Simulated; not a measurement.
# CsHgF3, PBE: a self-consistent calculation at fixed positions

Program: an electronic-structure code (development build), plane waves with its own PAW datasets. The cell is a known structure type with other elements put in, at an estimated volume. It was generated, and needn't be a real material.

## Input

Lengths are in Å, energies in eV and positions fractional. Keys for the starting density, mixing and convergence are left out.

```yaml
crystal:
  lattice:
    - [4.418235, 0.0, 0.0]
    - [0.0, 4.418235, 0.0]
    - [0.0, 0.0, 4.418235]
  atoms:
    - { symbol: Cs, position: [0.0, 0.0, 0.0] }
    - { symbol: Hg, position: [0.5, 0.5, 0.5] }
    - { symbol: F, position: [0.0, 0.5, 0.5] }
    - { symbol: F, position: [0.5, 0.0, 0.5] }
    - { symbol: F, position: [0.5, 0.5, 0.0] }
kpoints:
  mp_grid: { grid: [4, 4, 4], shift: [0.5, 0.5, 0.5] }
magnetization:
  spin_polarized: false
scf:
  occupations: { method: fermi_dirac }
  lower_state_search: "off"
hamiltonian:
  pseudopotentials: { kind: paw }
  xc: pbe
basis:
  ecutwfc: 420
```

## Result

- Free energy: -21910.4104 eV per cell, -4382.0821 eV per atom (its zero depends on the PAW datasets)
- Energy extrapolated to zero smearing: -21910.4104 eV per cell
- Valence electrons: 50
- k-points at the start of the run: 4
- Spin: not polarised

Electrons near each atom are the smooth valence density's integral over a sphere (radii in Å: Cs 1.40, Hg 1.40, F 0.96). The spheres may overlap, only waves up to 11 Å⁻¹ are summed, and the values aren't ionic charges.

| Atom | Electrons |
|---|---|
| Cs 1 | 6.72 |
| Hg 2 | 18.59 |
| F 3 | 6.70 |
| F 4 | 6.70 |
| F 5 | 6.70 |

Long-wave Fourier components of the smooth valence density, as its integral over the cell times exp(-iG·r), in electrons:

| h k l | d, Å | Re | Im |
|---|---|---|---|
| 0 0 1 | 4.418 | -16.8 | 0.00 |
| 0 1 0 | 4.418 | -16.8 | 0.00 |
| 1 0 0 | 4.418 | -16.8 | 0.00 |
| 0 1 1 | 3.124 | 10.5 | 0.00 |
| 0 1 -1 | 3.124 | 10.5 | 0.00 |
| 1 0 1 | 3.124 | 10.5 | 0.00 |
| 1 0 -1 | 3.124 | 10.5 | 0.00 |
| 1 1 0 | 3.124 | 10.5 | 0.00 |
| 1 -1 0 | 3.124 | 10.5 | 0.00 |
| 1 1 1 | 2.551 | 6.12 | 0.00 |
| 1 1 -1 | 2.551 | 6.12 | 0.00 |
| 1 -1 1 | 2.551 | 6.12 | 0.00 |
| 1 -1 -1 | 2.551 | 6.12 | 0.00 |
| 0 0 2 | 2.209 | 23.5 | 0.00 |

This state isn't known to be the ground state.
